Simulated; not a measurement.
# CeC3N3, PBE: a self-consistent calculation at fixed positions

Program: an electronic-structure code (development build), plane waves with its own PAW datasets. The system is an isolated atom, molecule or cluster in a periodic box.

## Input

Lengths are in Å, energies in eV and positions fractional. Keys for the starting density, mixing and convergence are left out.

```yaml
crystal:
  lattice:
    - [16.521209, 0.0, 0.0]
    - [0.0, 16.521209, 0.0]
    - [0.0, 0.0, 16.521209]
  atoms:
    - { symbol: Ce, position: [0.5, 0.5, 0.5], spin: 1 }
    - { symbol: C, position: [0.641351669, 0.5, 0.558069642] }
    - { symbol: "N", position: [0.70629754, 0.5, 0.584750498] }
    - { symbol: C, position: [0.429324165, 0.622414137, 0.558069642] }
    - { symbol: "N", position: [0.39685123, 0.67865891, 0.584750498] }
    - { symbol: C, position: [0.429324165, 0.377585863, 0.558069642] }
    - { symbol: "N", position: [0.39685123, 0.32134109, 0.584750498] }
kpoints:
  mp_grid: { grid: [1, 1, 1], shift: [0.0, 0.0, 0.0] }
magnetization:
  spin_polarized: true
scf:
  occupations: { method: fermi_dirac, width: 0.0352 }
hamiltonian:
  pseudopotentials: { kind: paw }
  xc: pbe
total_charge: 1
basis:
  ecutwfc: 420
```

## Result

- Free energy: -8467.8946 eV per cell, -1209.6992 eV per atom (its zero depends on the PAW datasets)
- Energy extrapolated to zero smearing: -8467.8940 eV per cell
- Valence electrons: 38
- k-points at the start of the run: 1
- Spin: collinear
- Total spin moment of the cell: about 0.0 μB

Electrons near each atom are the smooth valence density's integral over a sphere (radii in Å: Ce 1.40, C 1.06, N 1.02). The spheres may overlap, only waves up to 11 Å⁻¹ are summed, and the values aren't ionic charges. The spin moments are the program's own, from other spheres that don't overlap.

| Atom | Electrons | Spin moment, μB |
|---|---|---|
| Ce 1 | 9.09 | 0.32 |
| C 2 | 4.57 | -0.01 |
| N 3 | 5.13 | -0.03 |
| C 4 | 4.57 | -0.01 |
| N 5 | 5.13 | -0.03 |
| C 6 | 4.57 | -0.01 |
| N 7 | 5.13 | -0.03 |

Long-wave Fourier components of the smooth valence density, as its integral over the cell times exp(-iG·r), in electrons:

| h k l | d, Å | Re | Im |
|---|---|---|---|
| 0 0 1 | 16.521 | -34.4 | 12.0 |
| 0 1 0 | 16.521 | -29.3 | 0.00 |
| 1 0 0 | 16.521 | -29.3 | -1.56 |
| 0 1 1 | 11.682 | 26.8 | -8.18 |
| 0 1 -1 | 11.682 | 26.8 | 8.18 |
| 1 0 1 | 11.682 | 27.5 | -6.83 |
| 1 0 -1 | 11.682 | 26.1 | 9.52 |
| 1 1 0 | 11.682 | 22.2 | -2.80 |
| 1 -1 0 | 11.682 | 22.2 | -2.80 |
| 1 1 1 | 9.539 | -19.3 | 7.52 |
| 1 1 -1 | 9.539 | -21.9 | -2.70 |
| 1 -1 1 | 9.539 | -19.3 | 7.52 |
| 1 -1 -1 | 9.539 | -21.9 | -2.70 |
| 0 0 2 | 8.261 | 24.9 | -20.3 |

This state isn't known to be the ground state.
